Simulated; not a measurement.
# GdZn5, PBE: a self-consistent calculation at fixed positions

Program: an electronic-structure code (development build), plane waves with its own PAW datasets. The cell is strained, with displaced atoms. It was generated, and needn't be a real material.

## Input

Lengths are in Å, energies in eV and positions fractional. Keys for the starting density, mixing and convergence are left out.

```yaml
crystal:
  lattice:
    - [2.703403, 4.652666, -0.011791]
    - [-2.845808, 4.734884, -0.129361]
    - [0.09206, -0.063812, 4.257117]
  atoms:
    - { symbol: Gd, position: [0.9586, 0.019781, 0.030608] }
    - { symbol: Zn, position: [0.541493, 0.469836, 0.487801] }
    - { symbol: Zn, position: [0.509167, 0.965464, 0.503905] }
    - { symbol: Zn, position: [0.035715, 0.472026, 0.526457] }
    - { symbol: Zn, position: [0.30648, 0.302195, 0.971993] }
    - { symbol: Zn, position: [0.659354, 0.655334, 0.013304] }
kpoints:
  mp_grid: { grid: [4, 4, 4], shift: [0.0, 0.0, 0.5] }
magnetization:
  spin_polarized: true
scf:
  occupations: { method: fermi_dirac }
hamiltonian:
  pseudopotentials: { kind: paw }
  xc: pbe
basis:
  ecutwfc: 420
```

## Result

- Free energy: -25928.5617 eV per cell, -4321.4269 eV per atom (its zero depends on the PAW datasets)
- Energy extrapolated to zero smearing: -25928.5032 eV per cell
- Valence electrons: 78
- k-points at the start of the run: 32
- Spin: collinear
- Total spin moment of the cell: about 7.1 μB

Electrons near each atom are the smooth valence density's integral over a sphere (radii in Å: Gd 1.40, Zn 1.40). The spheres may overlap, only waves up to 11 Å⁻¹ are summed, and the values aren't ionic charges. The spin moments are the program's own, from other spheres that don't overlap.

| Atom | Electrons | Spin moment, μB |
|---|---|---|
| Gd 1 | 15.66 | 6.92 |
| Zn 2 | 11.33 | 0.00 |
| Zn 3 | 11.33 | -0.01 |
| Zn 4 | 11.35 | 0.00 |
| Zn 5 | 11.38 | 0.00 |
| Zn 6 | 11.38 | 0.00 |

Long-wave Fourier components of the smooth valence density, as its integral over the cell times exp(-iG·r), in electrons:

| h k l | d, Å | Re | Im |
|---|---|---|---|
| 0 1 0 | 4.835 | -5.29 | -4.51 |
| 1 0 0 | 4.713 | -5.72 | 3.58 |
| 1 1 0 | 4.691 | -8.27 | -2.91 |
| 0 0 1 | 4.253 | 3.03 | -0.50 |
| 0 1 -1 | 3.278 | 9.82 | 1.73 |
| 1 1 -1 | 3.197 | 10.5 | 5.76 |
| 1 0 1 | 3.191 | 14.5 | 0.91 |
| 1 0 -1 | 3.125 | 8.13 | 1.45 |
| 0 1 1 | 3.114 | 13.1 | -3.65 |
| 1 1 1 | 3.106 | 7.37 | -4.78 |
| 1 -1 0 | 2.772 | 17.1 | 5.05 |
| 1 2 0 | 2.758 | 16.7 | 2.99 |
| 2 1 0 | 2.691 | 16.0 | 14.5 |
| 0 2 0 | 2.417 | 19.9 | 3.96 |

This state isn't known to be the ground state.
